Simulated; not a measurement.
# Cs2MoCl6, PBE: a self-consistent calculation at fixed positions

Program: an electronic-structure code (development build), plane waves with its own PAW datasets. The cell is strained, with displaced atoms. It was generated, and needn't be a real material.

## Input

Lengths are in Å, energies in eV and positions fractional. Keys for the starting density, mixing and convergence are left out.

```yaml
crystal:
  lattice:
    - [0.051936, 5.185244, 5.027879]
    - [5.210858, 0.068426, 5.01139]
    - [5.256632, 5.214529, 0.022651]
  atoms:
    - { symbol: Cs, position: [0.26043, 0.241133, 0.229647] }
    - { symbol: Cs, position: [0.734828, 0.750505, 0.747965] }
    - { symbol: Mo, position: [0.021007, 0.004053, 0.984076] }
    - { symbol: Cl, position: [0.241365, 0.767377, 0.204002] }
    - { symbol: Cl, position: [0.220122, 0.78382, 0.771005] }
    - { symbol: Cl, position: [0.762845, 0.223682, 0.777823] }
    - { symbol: Cl, position: [0.759153, 0.218064, 0.248902] }
    - { symbol: Cl, position: [0.231895, 0.233894, 0.769486] }
    - { symbol: Cl, position: [0.743096, 0.790469, 0.246725] }
kpoints:
  mp_grid: { grid: [3, 3, 3], shift: [0.0, 0.5, 0.5] }
magnetization:
  spin_polarized: false
scf:
  occupations: { method: fermi_dirac }
  lower_state_search: "off"
hamiltonian:
  pseudopotentials: { kind: paw }
  xc: pbe
basis:
  ecutwfc: 420
```

## Result

- Free energy: -22786.8796 eV per cell, -2531.8755 eV per atom (its zero depends on the PAW datasets)
- Energy extrapolated to zero smearing: -22786.7088 eV per cell
- Valence electrons: 74
- k-points at the start of the run: 14
- Spin: not polarised

Electrons near each atom are the smooth valence density's integral over a sphere (radii in Å: Cs 1.40, Mo 1.40, Cl 1.28). The spheres may overlap, only waves up to 11 Å⁻¹ are summed, and the values aren't ionic charges.

| Atom | Electrons |
|---|---|
| Cs 1 | 6.69 |
| Cs 2 | 6.69 |
| Mo 3 | 12.81 |
| Cl 4 | 6.30 |
| Cl 5 | 6.30 |
| Cl 6 | 6.24 |
| Cl 7 | 6.22 |
| Cl 8 | 6.32 |
| Cl 9 | 6.23 |

Long-wave Fourier components of the smooth valence density, as the integral over the cell of the density times exp(-iG·r), in electrons:

| h k l | d, Å | Re | Im |
|---|---|---|---|
| 1 1 1 | 5.972 | 16.9 | -0.56 |
| 0 0 1 | 5.936 | 16.7 | 1.14 |
| 1 0 0 | 5.894 | 13.1 | -1.21 |
| 0 1 0 | 5.869 | 18.1 | -0.43 |
| 0 1 1 | 5.207 | 10.6 | -0.05 |
| 1 0 1 | 5.165 | 10.8 | -1.51 |
| 1 1 0 | 5.008 | 10.4 | -1.42 |
| 1 1 2 | 3.702 | 9.35 | 0.56 |
| 1 -1 0 | 3.633 | 8.78 | 0.04 |
| 1 2 1 | 3.612 | 9.29 | 2.37 |
| 2 1 1 | 3.609 | 8.46 | -0.91 |
| 1 0 -1 | 3.608 | 8.20 | -5.38 |
| 0 1 -1 | 3.582 | 8.99 | -0.55 |
| 1 2 2 | 3.146 | 9.10 | 0.52 |

This state isn't known to be the ground state.
